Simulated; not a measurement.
# Cd2In4S8, r2SCAN: a self-consistent calculation at fixed positions

Program: an electronic-structure code (development build), plane waves with its own PAW datasets. The cell is a known structure type with other elements put in, at an estimated volume, with no exact symmetry. It was generated, and needn't be a real material.

## Input

Lengths are in Å, energies in eV and positions fractional. Keys for the starting density, mixing and convergence are left out.

```yaml
crystal:
  lattice:
    - [0.06399721, 5.42805328, 5.39039302]
    - [5.3944085, 0.0576319, 5.39675734]
    - [5.36940006, 5.40940917, 0.08264132]
  atoms:
    - { symbol: Cd, position: [0.990246, 0.98537, 0.016282] }
    - { symbol: Cd, position: [0.232947, 0.253177, 0.263076] }
    - { symbol: In, position: [0.628969, 0.641133, 0.627581] }
    - { symbol: In, position: [0.10584, 0.63675, 0.643918] }
    - { symbol: In, position: [0.606954, 0.629976, 0.153544] }
    - { symbol: In, position: [0.625166, 0.112534, 0.625278] }
    - { symbol: S, position: [0.381797, 0.375442, 0.375284] }
    - { symbol: S, position: [0.396566, 0.880131, 0.850221] }
    - { symbol: S, position: [0.391723, 0.360777, 0.850392] }
    - { symbol: S, position: [0.876776, 0.38525, 0.874343] }
    - { symbol: S, position: [0.843243, 0.398807, 0.387152] }
    - { symbol: S, position: [0.895629, 0.858456, 0.842988] }
    - { symbol: S, position: [0.391281, 0.824414, 0.39427] }
    - { symbol: S, position: [0.869355, 0.839671, 0.416274] }
kpoints:
  mp_grid: { grid: [3, 3, 3], shift: [0.5, 0.5, 0.5] }
magnetization:
  spin_polarized: false
scf:
  occupations: { method: fermi_dirac }
  lower_state_search: "off"
hamiltonian:
  pseudopotentials: { kind: paw }
  xc: r2scan
basis:
  ecutwfc: 500
```

## Result

- Free energy: -46239.7288 eV per cell, -3302.8378 eV per atom (its zero depends on the PAW datasets)
- Energy extrapolated to zero smearing: -46239.7288 eV per cell
- Valence electrons: 140
- k-points at the start of the run: 14
- Spin: not polarised

Electrons near each atom are the smooth valence density's integral over a sphere (radii in Å: Cd 1.40, In 1.40, S 1.32). The spheres may overlap, only waves up to 11 Å⁻¹ are summed, and the values aren't ionic charges.

| Atom | Electrons |
|---|---|
| Cd 1 | 18.79 |
| Cd 2 | 18.80 |
| In 3 | 11.53 |
| In 4 | 11.60 |
| In 5 | 11.45 |
| In 6 | 11.44 |
| S 7 | 5.41 |
| S 8 | 5.46 |
| S 9 | 5.38 |
| S 10 | 5.39 |
| S 11 | 5.46 |
| S 12 | 5.54 |
| S 13 | 5.51 |
| S 14 | 5.55 |

Long-wave Fourier components of the smooth valence density, as the integral over the cell of the density times exp(-iG·r), in electrons:

| h k l | d, Å | Re | Im |
|---|---|---|---|
| 1 1 1 | 6.272 | 0.76 | 0.83 |
| 0 1 0 | 6.184 | 1.11 | 3.78 |
| 1 0 0 | 6.173 | 2.61 | 0.84 |
| 0 0 1 | 6.145 | -3.08 | -0.80 |
| 1 0 1 | 5.389 | 1.01 | -1.10 |
| 1 1 0 | 5.351 | -2.61 | 1.24 |
| 0 1 1 | 5.349 | -1.10 | 1.45 |
| 2 1 1 | 3.824 | 30.6 | 5.31 |
| 1 2 1 | 3.815 | 30.9 | -0.70 |
| 1 1 2 | 3.810 | 31.2 | -0.64 |
| 1 -1 0 | 3.783 | 30.8 | 0.46 |
| 0 1 -1 | 3.771 | 30.9 | -2.56 |
| 1 0 -1 | 3.752 | 30.9 | -0.78 |
| 2 1 2 | 3.270 | 22.6 | -27.5 |

This state isn't known to be the ground state.
